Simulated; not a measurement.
# Os8Yb4, LDA: a self-consistent calculation at fixed positions

Program: an electronic-structure code (development build), plane waves with its own PAW datasets. The cell is a known structure type with other elements put in, then strained and with its atoms displaced. It was generated, and needn't be a real material.

## Input

Lengths are in Å, energies in eV and positions fractional. Keys for the starting density, mixing and convergence are left out.

```yaml
crystal:
  lattice:
    - [5.029483, -0.061251, 0.055863]
    - [-2.567787, 4.513986, -0.139187]
    - [0.092822, -0.213459, 8.675481]
  atoms:
    - { symbol: Os, position: [0.996601, 0.987747, 0.996454] }
    - { symbol: Os, position: [0.995502, 0.990408, 0.500615] }
    - { symbol: Os, position: [0.852636, 0.668311, 0.235867] }
    - { symbol: Os, position: [0.17642, 0.835979, 0.748735] }
    - { symbol: Os, position: [0.331243, 0.171733, 0.26317] }
    - { symbol: Os, position: [0.162263, 0.328048, 0.758117] }
    - { symbol: Os, position: [0.832241, 0.170308, 0.244593] }
    - { symbol: Os, position: [0.662645, 0.824834, 0.752986] }
    - { symbol: Yb, position: [0.338478, 0.658259, 0.070513] }
    - { symbol: Yb, position: [0.648007, 0.318338, 0.55804] }
    - { symbol: Yb, position: [0.330672, 0.665992, 0.442485] }
    - { symbol: Yb, position: [0.653988, 0.321872, 0.933704] }
kpoints:
  mp_grid: { grid: [4, 4, 2], shift: [0.5, 0.0, 0.0] }
magnetization:
  spin_polarized: false
scf:
  occupations: { method: fermi_dirac, width: 0.0125 }
  lower_state_search: "off"
hamiltonian:
  pseudopotentials: { kind: paw }
  xc: lda
basis:
  ecutwfc: 420
```

## Result

- Free energy: -143191.8406 eV per cell, -11932.6534 eV per atom (its zero depends on the PAW datasets)
- Energy extrapolated to zero smearing: -143191.8362 eV per cell
- Valence electrons: 224
- k-points at the start of the run: 16
- Spin: not polarised

Electrons near each atom are the smooth valence density's integral over a sphere (radii in Å: Os 1.40, Yb 1.40). The spheres may overlap, only waves up to 11 Å⁻¹ are summed, and the values aren't ionic charges.

| Atom | Electrons |
|---|---|
| Os 1 | 15.25 |
| Os 2 | 15.18 |
| Os 3 | 15.27 |
| Os 4 | 15.30 |
| Os 5 | 15.32 |
| Os 6 | 15.26 |
| Os 7 | 15.26 |
| Os 8 | 15.33 |
| Yb 9 | 22.40 |
| Yb 10 | 22.38 |
| Yb 11 | 22.37 |
| Yb 12 | 22.39 |

Long-wave Fourier components of the smooth valence density, as its integral over the cell times exp(-iG·r), in electrons:

| h k l | d, Å | Re | Im |
|---|---|---|---|
| 0 0 1 | 8.666 | 0.34 | 0.00 |
| 0 1 0 | 4.478 | -1.55 | -0.69 |
| 1 -1 0 | 4.428 | -2.36 | -1.16 |
| 1 0 0 | 4.341 | -5.94 | -2.52 |
| 0 0 2 | 4.333 | 7.24 | 0.19 |
| 0 1 -1 | 4.061 | -7.20 | -1.66 |
| 1 -1 1 | 4.013 | 7.33 | 2.49 |
| 0 1 1 | 3.901 | 4.05 | 3.04 |
| 1 0 -1 | 3.890 | 6.97 | 5.02 |
| 1 -1 -1 | 3.877 | -3.73 | 0.36 |
| 1 0 1 | 3.873 | -3.53 | 0.33 |
| 0 1 -2 | 3.193 | -17.8 | -2.30 |
| 1 -1 2 | 3.165 | -9.67 | -0.33 |
| 1 0 -2 | 3.076 | -17.5 | 1.05 |

This state isn't known to be the ground state.
